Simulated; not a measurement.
# F7CSc2Li2, r2SCAN: a self-consistent calculation at fixed positions

Program: an electronic-structure code (development build), plane waves with its own PAW datasets. The cell is a crystal's, with a point defect. It was generated, and needn't be a real material.

## Input

Lengths are in Å, energies in eV and positions fractional. Keys for the starting density, mixing and convergence are left out.

```yaml
crystal:
  lattice:
    - [-0.003214, 5.039848, -0.005105]
    - [5.0338, -0.003214, -0.000873]
    - [2.516176, 2.523481, -5.105713]
  atoms:
    - { symbol: F, position: [0.11387, 0.322658, 0.917483] }
    - { symbol: F, position: [0.840421, 0.985874, 0.403595] }
    - { symbol: F, position: [0.492774, 0.746335, 0.909963] }
    - { symbol: F, position: [0.274287, 0.626933, 0.400562] }
    - { symbol: C, position: [0.900706, 0.658481, 0.096806] }
    - { symbol: F, position: [0.129849, 0.046643, 0.579734] }
    - { symbol: F, position: [0.533397, 0.230996, 0.11078] }
    - { symbol: F, position: [0.75184, 0.384093, 0.581929] }
    - { symbol: Sc, position: [0.879263, 0.6365, 0.728563] }
    - { symbol: Sc, position: [0.122036, 0.381722, 0.253521] }
    - { symbol: Li, position: [0.368956, 0.11436, 0.761762] }
    - { symbol: Li, position: [0.615108, 0.860692, 0.25078] }
kpoints:
  mp_grid: { grid: [4, 4, 4], shift: [0.0, 0.0, 0.5] }
magnetization:
  spin_polarized: false
scf:
  occupations: { method: gaussian, width: 0.1797 }
  lower_state_search: "off"
hamiltonian:
  pseudopotentials: { kind: paw }
  xc: r2scan
total_charge: -2
basis:
  ecutwfc: 500
```

## Result

- Free energy: -10610.2505 eV per cell, -884.1875 eV per atom (its zero depends on the PAW datasets)
- Energy extrapolated to zero smearing: -10610.1955 eV per cell
- Valence electrons: 83
- k-points at the start of the run: 32
- Spin: not polarised

Electrons near each atom are the smooth valence density's integral over a sphere (radii in Å: F 0.96, C 1.06, Sc 1.40, Li 1.40). The spheres may overlap, only waves up to 11 Å⁻¹ are summed, and the values aren't ionic charges.

| Atom | Electrons |
|---|---|
| F 1 | 6.80 |
| F 2 | 6.83 |
| F 3 | 6.82 |
| F 4 | 6.83 |
| C 5 | 3.77 |
| F 6 | 6.84 |
| F 7 | 6.80 |
| F 8 | 6.83 |
| Sc 9 | 10.03 |
| Sc 10 | 10.37 |
| Li 11 | 3.53 |
| Li 12 | 4.40 |

Long-wave Fourier components of the smooth valence density, as its integral over the cell times exp(-iG·r), in electrons:

| h k l | d, Å | Re | Im |
|---|---|---|---|
| 0 0 1 | 5.103 | -3.88 | -1.00 |
| 1 0 1 | 4.522 | -15.9 | -0.45 |
| 1 0 0 | 4.515 | 10.7 | -0.44 |
| 0 1 1 | 4.515 | -10.8 | -1.95 |
| 0 1 0 | 4.514 | -9.06 | -2.78 |
| 1 -1 0 | 3.564 | 0.76 | 5.13 |
| 1 1 1 | 3.559 | 0.65 | -2.46 |
| 1 -1 1 | 2.923 | 12.8 | 5.32 |
| 1 1 2 | 2.922 | 16.1 | -4.28 |
| 1 -1 -1 | 2.920 | -15.2 | -0.26 |
| 1 1 0 | 2.917 | -9.62 | -1.81 |
| 1 0 2 | 2.822 | 5.56 | -0.66 |
| 0 1 2 | 2.819 | -5.41 | -2.14 |
| 0 1 -1 | 2.818 | -0.58 | -1.21 |

This state isn't known to be the ground state.
